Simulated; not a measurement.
# Pd4Ge4, PBE with spin-orbit coupling: a self-consistent calculation at fixed positions

Program: an electronic-structure code (development build), plane waves with its own PAW datasets. The cell is a known structure type with other elements put in, at an estimated volume. It was generated, and needn't be a real material.

## Input

Lengths are in Å, energies in eV and positions fractional. Keys for the starting density, mixing and convergence are left out.

```yaml
crystal:
  lattice:
    - [4.740571, 0.0, 0.0]
    - [0.0, 4.719905, 0.0]
    - [2.240674, 0.0, 5.143757]
  atoms:
    - { symbol: Pd, position: [0.2, 0.8501, 0.1006] }
    - { symbol: Pd, position: [0.3, 0.3501, 0.3994] }
    - { symbol: Pd, position: [0.8, 0.1499, 0.8994] }
    - { symbol: Pd, position: [0.7, 0.6499, 0.6006] }
    - { symbol: Ge, position: [0.197, 0.862, 0.606] }
    - { symbol: Ge, position: [0.303, 0.362, 0.894] }
    - { symbol: Ge, position: [0.803, 0.138, 0.394] }
    - { symbol: Ge, position: [0.697, 0.638, 0.106] }
kpoints:
  mp_grid: { grid: [4, 4, 4], shift: [0.0, 0.5, 0.0] }
magnetization:
  noncollinear: true
  spin_orbit: true
scf:
  occupations: { method: fermi_dirac }
hamiltonian:
  pseudopotentials: { kind: paw_fr }
  xc: pbe
basis:
  ecutwfc: 420
```

## Result

- Free energy: -45081.4537 eV per cell, -5635.1817 eV per atom (its zero depends on the PAW datasets)
- Energy extrapolated to zero smearing: -45081.4086 eV per cell
- Valence electrons: 128
- k-points at the start of the run: 20
- Spin: spinor wavefunctions, with every site's spin moment under 0.01 μB

Electrons near each atom are the smooth valence density's integral over a sphere (radii in Å: Pd 1.40, Ge 1.40). The spheres may overlap, only waves up to 11 Å⁻¹ are summed, and the values aren't ionic charges.

| Atom | Electrons |
|---|---|
| Pd 1 | 17.61 |
| Pd 2 | 17.61 |
| Pd 3 | 17.61 |
| Pd 4 | 17.61 |
| Ge 5 | 13.21 |
| Ge 6 | 13.21 |
| Ge 7 | 13.21 |
| Ge 8 | 13.21 |

Long-wave Fourier components of the smooth valence density, as its integral over the cell times exp(-iG·r), in electrons:

| h k l | d, Å | Re | Im |
|---|---|---|---|
| 1 0 1 | 4.264 | -3.09 | 0.00 |
| 0 1 1 | 3.478 | 3.32 | 0.00 |
| 0 1 -1 | 3.478 | 3.32 | 0.00 |
| 1 1 0 | 3.197 | 17.3 | 0.00 |
| 1 -1 0 | 3.197 | 17.3 | 0.00 |
| 1 1 1 | 3.164 | 8.67 | 0.00 |
| 1 -1 1 | 3.164 | -8.67 | 0.00 |
| 1 0 -1 | 2.812 | 4.63 | 0.00 |
| 0 0 2 | 2.572 | 20.5 | 0.00 |
| 1 1 -1 | 2.416 | 4.02 | 0.00 |
| 1 -1 -1 | 2.416 | -4.02 | 0.00 |
| 1 1 2 | 2.373 | -35.8 | 0.00 |
| 1 -1 2 | 2.373 | -35.8 | 0.00 |
| 0 2 0 | 2.360 | -16.7 | 0.00 |

This state isn't known to be the ground state.
